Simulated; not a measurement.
# BiKS2Si2B2Sr3, a composed functional: a self-consistent calculation at fixed positions

Program: an electronic-structure code (development build), plane waves with its own PAW datasets. The cell is a stack of two films. It was generated, and needn't be a real material.

## Input

Lengths are in Å, energies in eV and positions fractional. Keys for the starting density, mixing and convergence are left out.

```yaml
crystal:
  lattice:
    - [8.660085, -0.067693, 0.005977]
    - [0.976237, -3.796892, 0.033915]
    - [0.006285, -0.077753, 9.150902]
  atoms:
    - { symbol: Bi, position: [0.246091, 0.605618, 0.214109] }
    - { symbol: K, position: [0.702229, 0.875552, 0.039629] }
    - { symbol: S, position: [0.002707, 0.231392, 0.121402] }
    - { symbol: S, position: [0.476521, 0.988977, 0.30513] }
    - { symbol: Si, position: [0.150751, 0.074825, 0.545999] }
    - { symbol: Si, position: [0.666679, 0.820673, 0.697219] }
    - { symbol: B, position: [0.290657, 0.517087, 0.583891] }
    - { symbol: B, position: [0.531323, 0.381634, 0.65731] }
    - { symbol: Sr, position: [0.351648, 0.973002, 0.89053] }
    - { symbol: Sr, position: [0.818664, 0.241077, 0.455046] }
    - { symbol: Sr, position: [0.005136, 0.643599, 0.791202] }
kpoints:
  mp_grid: { grid: [2, 5, 2], shift: [0.0, 0.0, 0.0] }
magnetization:
  spin_polarized: false
scf:
  occupations: { method: fermi_dirac, width: 0.072 }
  lower_state_search: "off"
hamiltonian:
  pseudopotentials: { kind: paw }
  xc: { exchange: rpbe, correlation: pbe }
basis:
  ecutwfc: 420
```

## Result

- Free energy: -28009.7686 eV per cell, -2546.3426 eV per atom (its zero depends on the PAW datasets)
- Energy extrapolated to zero smearing: -28009.7236 eV per cell
- Valence electrons: 80
- k-points at the start of the run: 12
- Spin: not polarised

Electrons near each atom are the smooth valence density's integral over a sphere (radii in Å: Bi 1.40, K 1.40, S 1.32, Si 1.40, B 1.15, Sr 1.40). The spheres may overlap, only waves up to 11 Å⁻¹ are summed, and the values aren't ionic charges.

| Atom | Electrons |
|---|---|
| Bi 1 | 12.65 |
| K 2 | 7.89 |
| S 3 | 5.22 |
| S 4 | 5.16 |
| Si 5 | 3.16 |
| Si 6 | 3.25 |
| B 7 | 2.33 |
| B 8 | 2.37 |
| Sr 9 | 8.03 |
| Sr 10 | 8.03 |
| Sr 11 | 8.09 |

Long-wave Fourier components of the smooth valence density, as its integral over the cell times exp(-iG·r), in electrons:

| h k l | d, Å | Re | Im |
|---|---|---|---|
| 0 0 1 | 9.150 | 5.26 | -4.62 |
| 1 0 0 | 8.370 | 2.05 | -8.08 |
| 1 0 -1 | 6.185 | 5.23 | -6.08 |
| 1 0 1 | 6.167 | -6.79 | -2.25 |
| 0 0 2 | 4.575 | -5.81 | -2.99 |
| 2 0 0 | 4.185 | -8.84 | 3.64 |
| 1 0 -2 | 4.020 | 0.21 | 17.6 |
| 1 0 2 | 4.009 | -0.54 | 12.0 |
| 1 1 0 | 3.842 | -2.84 | 4.21 |
| 2 0 -1 | 3.810 | -0.30 | -11.7 |
| 2 0 1 | 3.802 | -0.73 | 7.88 |
| 0 1 0 | 3.789 | 2.44 | 6.39 |
| 1 1 1 | 3.563 | -8.92 | -6.20 |
| 0 1 1 | 3.522 | 2.61 | 12.4 |

This state isn't known to be the ground state.
